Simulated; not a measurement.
# Ge2O8Cd2Li4, a composed functional: a self-consistent calculation at fixed positions

Program: an electronic-structure code (development build), plane waves with its own PAW datasets. The cell is strained, with displaced atoms. It was generated, and needn't be a real material.

## Input

Lengths are in Å, energies in eV and positions fractional. Keys for the starting density, mixing and convergence are left out.

```yaml
crystal:
  lattice:
    - [6.612658, -0.131394, 0.007664]
    - [-0.108242, 5.377108, 0.055166]
    - [0.005921, 0.051737, 5.140146]
  atoms:
    - { symbol: Ge, position: [0.503177, 0.19165, 0.982096] }
    - { symbol: Ge, position: [0.995315, 0.806311, 0.490714] }
    - { symbol: O, position: [0.486421, 0.208049, 0.375143] }
    - { symbol: O, position: [0.001663, 0.801383, 0.877192] }
    - { symbol: O, position: [0.304085, 0.327044, 0.884308] }
    - { symbol: O, position: [0.209866, 0.643942, 0.40511] }
    - { symbol: O, position: [0.703018, 0.339842, 0.906144] }
    - { symbol: O, position: [0.791584, 0.680168, 0.393581] }
    - { symbol: Cd, position: [0.997172, 0.190651, 0.989806] }
    - { symbol: Cd, position: [0.499492, 0.83721, 0.477] }
    - { symbol: Li, position: [0.275118, 0.320499, 0.520421] }
    - { symbol: Li, position: [0.267675, 0.663713, 0.019128] }
    - { symbol: Li, position: [0.730018, 0.330847, 0.515311] }
    - { symbol: Li, position: [0.75676, 0.674261, 0.006446] }
    - { symbol: O, position: [0.002867, 0.134827, 0.468968] }
    - { symbol: O, position: [0.49642, 0.845704, 0.949912] }
kpoints:
  mp_grid: { grid: [3, 4, 4], shift: [0.5, 0.0, 0.0] }
magnetization:
  spin_polarized: false
scf:
  occupations: { method: fermi_dirac }
  lower_state_search: "off"
hamiltonian:
  pseudopotentials: { kind: paw }
  xc: { exchange: r2scan, correlation: pbe }
basis:
  ecutwfc: 500
```

## Result

- Free energy: -30517.4801 eV per cell, -1907.3425 eV per atom (its zero depends on the PAW datasets)
- Energy extrapolated to zero smearing: -30517.4801 eV per cell
- Valence electrons: 128
- k-points at the start of the run: 26
- Spin: not polarised

Electrons near each atom are the smooth valence density's integral over a sphere (radii in Å: Ge 1.40, O 0.95, Cd 1.40, Li 1.40). The spheres may overlap, only waves up to 11 Å⁻¹ are summed, and the values aren't ionic charges.

| Atom | Electrons |
|---|---|
| Ge 1 | 15.59 |
| Ge 2 | 15.26 |
| O 3 | 5.77 |
| O 4 | 5.71 |
| O 5 | 5.95 |
| O 6 | 5.80 |
| O 7 | 6.00 |
| O 8 | 5.98 |
| Cd 9 | 18.67 |
| Cd 10 | 18.82 |
| Li 11 | 4.43 |
| Li 12 | 3.81 |
| Li 13 | 3.55 |
| Li 14 | 3.89 |
| O 15 | 5.74 |
| O 16 | 5.71 |

Long-wave Fourier components of the smooth valence density, as the integral over the cell of the density times exp(-iG·r), in electrons:

| h k l | d, Å | Re | Im |
|---|---|---|---|
| 1 0 0 | 6.609 | -1.53 | 0.11 |
| 0 1 0 | 5.373 | 17.8 | -1.20 |
| 0 0 1 | 5.139 | -0.23 | 0.24 |
| 1 -1 0 | 4.253 | -0.13 | 1.04 |
| 1 1 0 | 4.090 | -2.23 | 0.24 |
| 1 0 1 | 4.063 | 3.08 | 3.79 |
| 1 0 -1 | 4.051 | 2.25 | -1.33 |
| 0 1 1 | 3.752 | 4.29 | -38.4 |
| 0 1 -1 | 3.677 | -9.03 | -37.8 |
| 2 0 0 | 3.304 | 43.6 | 2.73 |
| 1 -1 -1 | 3.300 | 0.64 | -2.00 |
| 1 -1 1 | 3.254 | 3.79 | 3.54 |
| 1 1 1 | 3.228 | 4.51 | 0.59 |
| 1 1 -1 | 3.173 | 6.18 | -5.88 |

This state isn't known to be the ground state.
